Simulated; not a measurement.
# Li2Pd2V2O8, PBE +U: a self-consistent calculation at fixed positions

Program: an electronic-structure code (development build), plane waves with its own PAW datasets. The cell is a known structure type with other elements put in, at an estimated volume. It was generated, and needn't be a real material.

## Input

Lengths are in Å, energies in eV and positions fractional. Keys for the starting density, mixing and convergence are left out.

```yaml
crystal:
  lattice:
    - [0.0, 5.83806192, 0.0]
    - [5.69032668, 0.0, 0.0]
    - [2.84516334, 2.91903046, -4.40090798]
  atoms:
    - { symbol: Li, position: [0.0, 0.0, 0.5] }
    - { symbol: Li, position: [0.0, 0.5, 0.5] }
    - { symbol: Pd, position: [0.0, 0.0, 0.0] }
    - { symbol: Pd, position: [0.5, 0.0, 0.0] }
    - { symbol: V, position: [0.636, 0.386, 0.228] }
    - { symbol: V, position: [0.364, 0.614, 0.772] }
    - { symbol: O, position: [0.2912, 0.2748, 0.4504] }
    - { symbol: O, position: [0.7584, 0.2748, 0.4504] }
    - { symbol: O, position: [0.7088, 0.7252, 0.5496] }
    - { symbol: O, position: [0.2416, 0.7252, 0.5496] }
    - { symbol: O, position: [0.2493, 0.2345, 0.0014] }
    - { symbol: O, position: [0.2493, 0.7641, 0.0014] }
    - { symbol: O, position: [0.7507, 0.2359, 0.9986] }
    - { symbol: O, position: [0.7507, 0.7655, 0.9986] }
kpoints:
  mp_grid: { grid: [4, 4, 4], shift: [0.0, 0.0, 0.5] }
magnetization:
  spin_polarized: true
scf:
  occupations: { method: fermi_dirac, width: 0.1432 }
hamiltonian:
  pseudopotentials: { kind: paw }
  xc: pbe
  hubbard:
    projectors: all-electron-ortho-atomic
    sites: [{ species: V, l: d, u_eff: 6.21 }]
basis:
  ecutwfc: 420
```

## Result

- Free energy: -24709.0135 eV per cell, -1764.9295 eV per atom (its zero depends on the PAW datasets)
- Energy extrapolated to zero smearing: -24708.9082 eV per cell
- Valence electrons: 116
- k-points at the start of the run: 32 (the crystal's symmetry wasn't imposed)
- Spin: collinear, with every site's spin moment under 0.01 μB

Electrons near each atom are the smooth valence density's integral over a sphere (radii in Å: Li 1.40, Pd 1.40, V 1.40, O 0.95). The spheres may overlap, only waves up to 11 Å⁻¹ are summed, and the values aren't ionic charges.

| Atom | Electrons |
|---|---|
| Li 1 | 3.16 |
| Li 2 | 3.16 |
| Pd 3 | 17.79 |
| Pd 4 | 17.79 |
| V 5 | 14.39 |
| V 6 | 14.39 |
| O 7 | 5.73 |
| O 8 | 5.73 |
| O 9 | 5.73 |
| O 10 | 5.73 |
| O 11 | 5.79 |
| O 12 | 5.79 |
| O 13 | 5.79 |
| O 14 | 5.79 |

Long-wave Fourier components of the smooth valence density, as its integral over the cell times exp(-iG·r), in electrons:

| h k l | d, Å | Re | Im |
|---|---|---|---|
| 1 0 0 | 4.865 | -11.2 | 0.00 |
| 1 0 1 | 4.865 | 11.2 | 0.00 |
| 0 1 0 | 4.779 | 12.7 | 0.00 |
| 0 1 1 | 4.779 | 12.7 | 0.00 |
| 0 0 1 | 4.401 | 27.7 | 0.00 |
| 1 1 0 | 2.990 | 16.6 | 0.00 |
| 1 -1 -1 | 2.990 | 16.6 | 0.00 |
| 1 1 2 | 2.990 | -16.6 | 0.00 |
| 1 -1 1 | 2.990 | -16.6 | 0.00 |
| 2 0 1 | 2.919 | 2.95 | 0.00 |
| 0 2 1 | 2.845 | 34.7 | 0.00 |
| 1 0 -1 | 2.622 | -14.0 | 0.00 |
| 1 0 2 | 2.622 | 14.0 | 0.00 |
| 0 1 2 | 2.608 | 37.3 | 0.00 |

This state isn't known to be the ground state.
